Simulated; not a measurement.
# Fe2Sb2, a composed functional: a self-consistent calculation at fixed positions

Program: an electronic-structure code (development build), plane waves with its own PAW datasets. The cell is a crystal's, with a point defect. It was generated, and needn't be a real material.

## Input

Lengths are in Å, energies in eV and positions fractional. Keys for the starting density, mixing and convergence are left out.

```yaml
crystal:
  lattice:
    - [4.528403, -0.018792, 0.002518]
    - [-2.280476, 3.908816, 0.054288]
    - [0.004143, 0.105516, 7.404101]
  atoms:
    - { symbol: Fe, position: [0.326587, 0.664906, 0.6197] }
    - { symbol: Fe, position: [0.662585, 0.342758, 0.387815] }
    - { symbol: Sb, position: [0.333894, 0.66857, 0.266254] }
    - { symbol: Sb, position: [0.6818, 0.372631, 0.736522] }
kpoints:
  mp_grid: { grid: [5, 5, 3], shift: [0.0, 0.5, 0.5] }
magnetization:
  spin_polarized: false
scf:
  occupations: { method: fermi_dirac }
  lower_state_search: "off"
hamiltonian:
  pseudopotentials: { kind: paw }
  xc: { exchange: r2scan, correlation: pbe }
basis:
  ecutwfc: 500
```

## Result

- Free energy: -21962.1543 eV per cell, -5490.5386 eV per atom (its zero depends on the PAW datasets)
- Energy extrapolated to zero smearing: -21962.0051 eV per cell
- Valence electrons: 62
- k-points at the start of the run: 38
- Spin: not polarised

Electrons near each atom are the smooth valence density's integral over a sphere (radii in Å: Fe 1.40, Sb 1.40). The spheres may overlap, only waves up to 11 Å⁻¹ are summed, and the values aren't ionic charges.

| Atom | Electrons |
|---|---|
| Fe 1 | 15.29 |
| Fe 2 | 15.28 |
| Sb 3 | 13.03 |
| Sb 4 | 13.06 |

Long-wave Fourier components of the smooth valence density, as its integral over the cell times exp(-iG·r), in electrons:

| h k l | d, Å | Re | Im |
|---|---|---|---|
| 0 0 1 | 7.402 | -24.9 | 0.55 |
| 1 -1 0 | 3.930 | -21.6 | -1.47 |
| 1 0 0 | 3.902 | -22.5 | 0.05 |
| 0 1 0 | 3.898 | -26.3 | 1.97 |
| 0 0 2 | 3.701 | -17.3 | 0.21 |
| 0 1 1 | 3.490 | 12.7 | -2.16 |
| 1 -1 -1 | 3.490 | 6.22 | 0.39 |
| 1 0 1 | 3.474 | 6.68 | 1.20 |
| 1 -1 1 | 3.452 | 12.8 | 1.13 |
| 1 0 -1 | 3.430 | 13.0 | -1.04 |
| 0 1 -1 | 3.409 | 9.05 | 1.73 |
| 0 1 2 | 2.723 | 23.7 | -2.22 |
| 1 -1 -2 | 2.712 | -10.1 | -1.15 |
| 1 0 2 | 2.706 | -9.71 | -0.41 |

This state isn't known to be the ground state.
